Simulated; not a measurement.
# Sb2Se8Na6, r2SCAN: a self-consistent calculation at fixed positions

Program: an electronic-structure code (development build), plane waves with its own PAW datasets. The cell is a slab in vacuum. It was generated, and needn't be a real material.

## Input

Lengths are in Å, energies in eV and positions fractional. Keys for the starting density, mixing and convergence are left out.

```yaml
crystal:
  lattice:
    - [6.462103, 0.0, 0.0]
    - [-2.025146, -5.915183, 0.0]
    - [0.0, 0.0, 25.79517018]
  atoms:
    - { symbol: Sb, position: [0.666239, 0.631509, 0.45394909] }
    - { symbol: Sb, position: [0.18364, 0.197685, 0.66121199] }
    - { symbol: Se, position: [0.289225, 0.275399, 0.32951905] }
    - { symbol: Se, position: [0.823221, 0.829751, 0.53509009] }
    - { symbol: Se, position: [0.818525, 0.827318, 0.37522743] }
    - { symbol: Se, position: [0.33653, 0.393027, 0.58875479] }
    - { symbol: Se, position: [0.26702, 0.645343, 0.45758119] }
    - { symbol: Se, position: [0.747789, 0.163237, 0.6642103] }
    - { symbol: Se, position: [0.621779, 0.249566, 0.4542293] }
    - { symbol: Se, position: [0.195546, 0.825189, 0.67048095] }
    - { symbol: Na, position: [0.14526, 0.124708, 0.45685017] }
    - { symbol: Na, position: [0.70483, 0.717001, 0.6643314] }
    - { symbol: Na, position: [0.37367, 0.876453, 0.35462021] }
    - { symbol: Na, position: [0.877366, 0.402223, 0.55808306] }
    - { symbol: Na, position: [0.885238, 0.360264, 0.35295664] }
    - { symbol: Na, position: [0.405317, 0.894647, 0.56083033] }
kpoints:
  mp_grid: { grid: [3, 3, 1], shift: [0.0, 0.5, 0.0] }
magnetization:
  spin_polarized: false
scf:
  occupations: { method: fermi_dirac, width: 0.0323 }
  lower_state_search: "off"
hamiltonian:
  pseudopotentials: { kind: paw }
  xc: r2scan
efield:
  axis: 3
  dipole_correction: true
basis:
  ecutwfc: 500
```

## Result

- Free energy: -65764.5123 eV per cell, -4110.2820 eV per atom (its zero depends on the PAW datasets)
- Energy extrapolated to zero smearing: -65764.4801 eV per cell
- Valence electrons: 212
- k-points at the start of the run: 5
- Spin: not polarised

Electrons near each atom are the smooth valence density's integral over a sphere (radii in Å: Sb 1.40, Se 1.40, Na 1.40). The spheres may overlap, only waves up to 11 Å⁻¹ are summed, and the values aren't ionic charges.

| Atom | Electrons |
|---|---|
| Sb 1 | 13.29 |
| Sb 2 | 13.24 |
| Se 3 | 14.82 |
| Se 4 | 15.07 |
| Se 5 | 15.05 |
| Se 6 | 15.19 |
| Se 7 | 14.99 |
| Se 8 | 14.90 |
| Se 9 | 15.18 |
| Se 10 | 15.06 |
| Na 11 | 8.20 |
| Na 12 | 8.21 |
| Na 13 | 8.20 |
| Na 14 | 8.21 |
| Na 15 | 8.18 |
| Na 16 | 8.19 |

Long-wave Fourier components of the smooth valence density, as its integral over the cell times exp(-iG·r), in electrons:

| h k l | d, Å | Re | Im |
|---|---|---|---|
| 0 0 1 | 25.795 | -157 | 11.6 |
| 0 0 2 | 12.898 | 40.6 | -5.65 |
| 0 0 3 | 8.598 | 41.1 | -14.1 |
| 0 0 4 | 6.449 | -37.7 | 27.1 |
| 1 0 0 | 6.114 | -4.92 | -2.67 |
| 1 0 1 | 5.949 | 10.1 | 1.82 |
| 1 0 -1 | 5.949 | 4.10 | -10.1 |
| 0 1 0 | 5.915 | 5.32 | -1.30 |
| 0 1 1 | 5.766 | 2.32 | 4.95 |
| 0 1 -1 | 5.766 | 1.38 | -14.8 |
| 1 0 2 | 5.524 | -19.4 | 10.4 |
| 1 0 -2 | 5.524 | -2.46 | 21.8 |
| 0 1 2 | 5.377 | -21.5 | 8.56 |
| 0 1 -2 | 5.377 | -9.15 | 24.0 |

This state isn't known to be the ground state.
